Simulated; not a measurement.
# Na4Al2, a composed functional: a self-consistent calculation at fixed positions

Program: an electronic-structure code (development build), plane waves with its own PAW datasets. The cell is a known structure type with other elements put in, at an estimated volume. It was generated, and needn't be a real material.

## Input

Lengths are in Å, energies in eV and positions fractional. Keys for the starting density, mixing and convergence are left out.

```yaml
crystal:
  lattice:
    - [4.82715, 0.0, 0.0]
    - [-2.413575, 4.180436, 0.0]
    - [0.0, 0.0, 6.045963]
  atoms:
    - { symbol: Na, position: [0.0, 0.0, 0.0] }
    - { symbol: Na, position: [0.0, 0.0, 0.5] }
    - { symbol: Na, position: [0.3333, 0.6667, 0.75] }
    - { symbol: Na, position: [0.6666, 0.3333, 0.25] }
    - { symbol: Al, position: [0.3333, 0.6667, 0.25] }
    - { symbol: Al, position: [0.6666, 0.3333, 0.75] }
kpoints:
  mp_grid: { grid: [4, 4, 3], shift: [0.0, 0.0, 0.0] }
magnetization:
  spin_polarized: false
scf:
  occupations: { method: methfessel_paxton, width: 0.0575 }
  lower_state_search: "off"
hamiltonian:
  pseudopotentials: { kind: paw }
  xc:
    exchange: { pbe: { weight: 1.0, kappa: 0.842, mu: 0.1267 } }
    correlation: pbe
basis:
  ecutwfc: 420
```

## Result

- Free energy: -6941.9395 eV per cell, -1156.9899 eV per atom (its zero depends on the PAW datasets)
- Energy extrapolated to zero smearing: -6941.9388 eV per cell
- Valence electrons: 42
- k-points at the start of the run: 14
- Spin: not polarised

Electrons near each atom are the smooth valence density's integral over a sphere (radii in Å: Na 1.40, Al 1.40). The spheres may overlap, only waves up to 11 Å⁻¹ are summed, and the values aren't ionic charges.

| Atom | Electrons |
|---|---|
| Na 1 | 8.42 |
| Na 2 | 8.42 |
| Na 3 | 8.52 |
| Na 4 | 8.52 |
| Al 5 | 1.85 |
| Al 6 | 1.85 |

Long-wave Fourier components of the smooth valence density, as its integral over the cell times exp(-iG·r), in electrons:

| h k l | d, Å | Re | Im |
|---|---|---|---|
| 0 1 0 | 4.180 | 6.18 | 0.00 |
| 1 0 0 | 4.180 | 6.18 | 0.00 |
| 1 -1 0 | 4.180 | 6.18 | 0.00 |
| 0 1 1 | 3.438 | -10.8 | 0.00 |
| 0 1 -1 | 3.438 | 10.8 | 0.00 |
| 1 0 1 | 3.438 | 10.8 | 0.00 |
| 1 0 -1 | 3.438 | -10.8 | 0.00 |
| 1 -1 1 | 3.438 | -10.8 | 0.00 |
| 1 -1 -1 | 3.438 | 10.8 | 0.00 |
| 0 0 2 | 3.023 | -0.89 | 0.00 |
| 0 1 2 | 2.450 | 18.2 | 0.00 |
| 0 1 -2 | 2.450 | 18.2 | 0.00 |
| 1 0 2 | 2.450 | 18.2 | 0.00 |
| 1 0 -2 | 2.450 | 18.2 | 0.00 |

This state isn't known to be the ground state.
